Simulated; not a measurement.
# B4N4, PBE: a self-consistent calculation at fixed positions

Program: an electronic-structure code (development build), plane waves with its own PAW datasets. The cell is strained, with displaced atoms. It was generated, and needn't be a real material.

## Input

Lengths are in Å, energies in eV and positions fractional. Keys for the starting density, mixing and convergence are left out.

```yaml
crystal:
  lattice:
    - [3.913342, 2.276101, 0.018845]
    - [-1.300068, 2.268516, 0.003299]
    - [0.020191, 0.021553, 6.729208]
  atoms:
    - { symbol: B, position: [0.052995, 0.020273, 0.465965] }
    - { symbol: B, position: [0.525751, 0.498929, 0.499284] }
    - { symbol: B, position: [0.199345, 0.475136, 0.983724] }
    - { symbol: B, position: [0.66322, 0.969824, 0.977524] }
    - { symbol: "N", position: [0.014176, 0.961578, 0.981406] }
    - { symbol: "N", position: [0.502036, 0.456572, 0.998396] }
    - { symbol: "N", position: [0.137286, 0.546122, 0.508762] }
    - { symbol: "N", position: [0.666324, 0.037159, 0.527244] }
kpoints:
  mp_grid: { grid: [4, 7, 3], shift: [0.0, 0.0, 0.5] }
magnetization:
  spin_polarized: false
scf:
  occupations: { method: fermi_dirac }
  lower_state_search: "off"
hamiltonian:
  pseudopotentials: { kind: paw }
  xc: pbe
basis:
  ecutwfc: 420
```

## Result

- Free energy: -2165.7108 eV per cell, -270.7139 eV per atom (its zero depends on the PAW datasets)
- Energy extrapolated to zero smearing: -2165.7108 eV per cell
- Valence electrons: 32
- k-points at the start of the run: 43
- Spin: not polarised

Electrons near each atom are the smooth valence density's integral over a sphere (radii in Å: B 1.15, N 1.02). The spheres may overlap, only waves up to 11 Å⁻¹ are summed, and the values aren't ionic charges.

| Atom | Electrons |
|---|---|
| B 1 | 4.14 |
| B 2 | 3.81 |
| B 3 | 4.17 |
| B 4 | 3.79 |
| N 5 | 5.19 |
| N 6 | 5.48 |
| N 7 | 5.39 |
| N 8 | 5.25 |

Long-wave Fourier components of the smooth valence density, as its integral over the cell times exp(-iG·r), in electrons:

| h k l | d, Å | Re | Im |
|---|---|---|---|
| 0 0 1 | 6.729 | 0.06 | 1.74 |
| 1 0 0 | 4.527 | 0.18 | -0.35 |
| 1 0 1 | 3.771 | -1.37 | -0.76 |
| 1 0 -1 | 3.742 | -0.31 | -0.51 |
| 0 0 2 | 3.365 | 20.2 | 0.51 |
| 1 0 2 | 2.711 | 0.93 | 0.91 |
| 1 0 -2 | 2.690 | -0.75 | -1.59 |
| 0 1 0 | 2.615 | -0.02 | -0.04 |
| 0 1 1 | 2.439 | -0.07 | 0.35 |
| 0 1 -1 | 2.435 | -0.04 | -0.63 |
| 1 1 0 | 2.270 | 3.85 | 6.76 |
| 2 0 0 | 2.264 | 3.85 | -6.99 |
| 1 -1 0 | 2.258 | 1.86 | 2.66 |
| 0 0 3 | 2.243 | 0.22 | 2.64 |

This state isn't known to be the ground state.
